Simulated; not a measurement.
# NaErO2, a composed functional: a self-consistent calculation at fixed positions

Program: an electronic-structure code (development build), plane waves with its own PAW datasets. The cell matches entry 1533716 of the Crystallography Open Database, at 1.014 times its volume per atom.

## Input

Lengths are in Å, energies in eV and positions fractional. Keys for the starting density, mixing and convergence are left out.

```yaml
crystal:
  lattice:
    - [1.700094, 2.944646, 0.0]
    - [-1.700094, 2.944646, 0.0]
    - [-1.700094, 0.981545, 5.557633]
  atoms:
    - { symbol: Na, position: [0.5, 0.0, 0.5] }
    - { symbol: Er, position: [0.0, 0.0, 0.0], spin: 3.0 }
    - { symbol: O, position: [0.264, 0.472, 0.792] }
    - { symbol: O, position: [0.736, 0.528, 0.208] }
kpoints:
  mp_grid: { grid: [4, 4, 2], shift: [0, 0, 0] }
magnetization:
  spin_polarized: true
scf:
  occupations: { method: gaussian, width: 0.0381 }
hamiltonian:
  pseudopotentials: { kind: paw }
  xc:
    exchange: hjs_pbesol
    correlation: pbesol
    exx: { coeff: 0.311, omega: 0.231 }
basis:
  ecutwfc: 420
```

## Result

The hybrid ran on the mesh above. Its free energy and density were then corrected to a 6×6×3 mesh, by adding the change that a PBEsol run showed between the two meshes.

- Free energy: -14623.1939 eV per cell, -3655.7985 eV per atom (its zero depends on the PAW datasets)
- Valence electrons: 43
- k-points at the start of the run: 14
- Spin: collinear
- Total spin moment of the cell: about 3.0 μB

Electrons near each atom are the smooth valence density's integral over a sphere (radii in Å: Na 1.40, Er 1.40, O 0.95). The spheres may overlap, only waves up to 11 Å⁻¹ are summed, and the values aren't ionic charges. The spin moments are the program's own, from other spheres that don't overlap.

| Atom | Electrons | Spin moment, μB |
|---|---|---|
| Na 1 | 8.33 | 0.00 |
| Er 2 | 20.03 | 2.97 |
| O 3 | 5.72 | 0.00 |
| O 4 | 5.72 | 0.00 |

Long-wave Fourier components of the smooth valence density, as the integral over the cell of the density times exp(-iG·r), in electrons:

| h k l | d, Å | Re | Im |
|---|---|---|---|
| 0 0 1 | 5.558 | 13.8 | 0.00 |
| 0 1 1 | 2.900 | 6.67 | 0.00 |
| 1 0 0 | 2.900 | 6.67 | 0.00 |
| 1 1 0 | 2.900 | 6.67 | 0.00 |
| 0 0 2 | 2.779 | 12.7 | 0.00 |
| 0 1 0 | 2.776 | 11.5 | 0.00 |
| 1 0 -1 | 2.776 | 11.5 | 0.00 |
| 1 1 1 | 2.776 | 11.5 | 0.00 |
| 0 1 2 | 2.405 | 25.4 | 0.00 |
| 1 0 1 | 2.405 | 25.4 | 0.00 |
| 1 1 -1 | 2.405 | 25.4 | 0.00 |
| 0 1 -1 | 2.207 | 2.60 | 0.00 |
| 1 0 -2 | 2.207 | 2.61 | 0.00 |
| 1 1 2 | 2.207 | 2.61 | 0.00 |

This state isn't known to be the ground state. The atoms' spin moments are those before the correction to the finer mesh. A hybrid can settle in a wrong state on a partly filled d or f shell, so these values are doubtful.
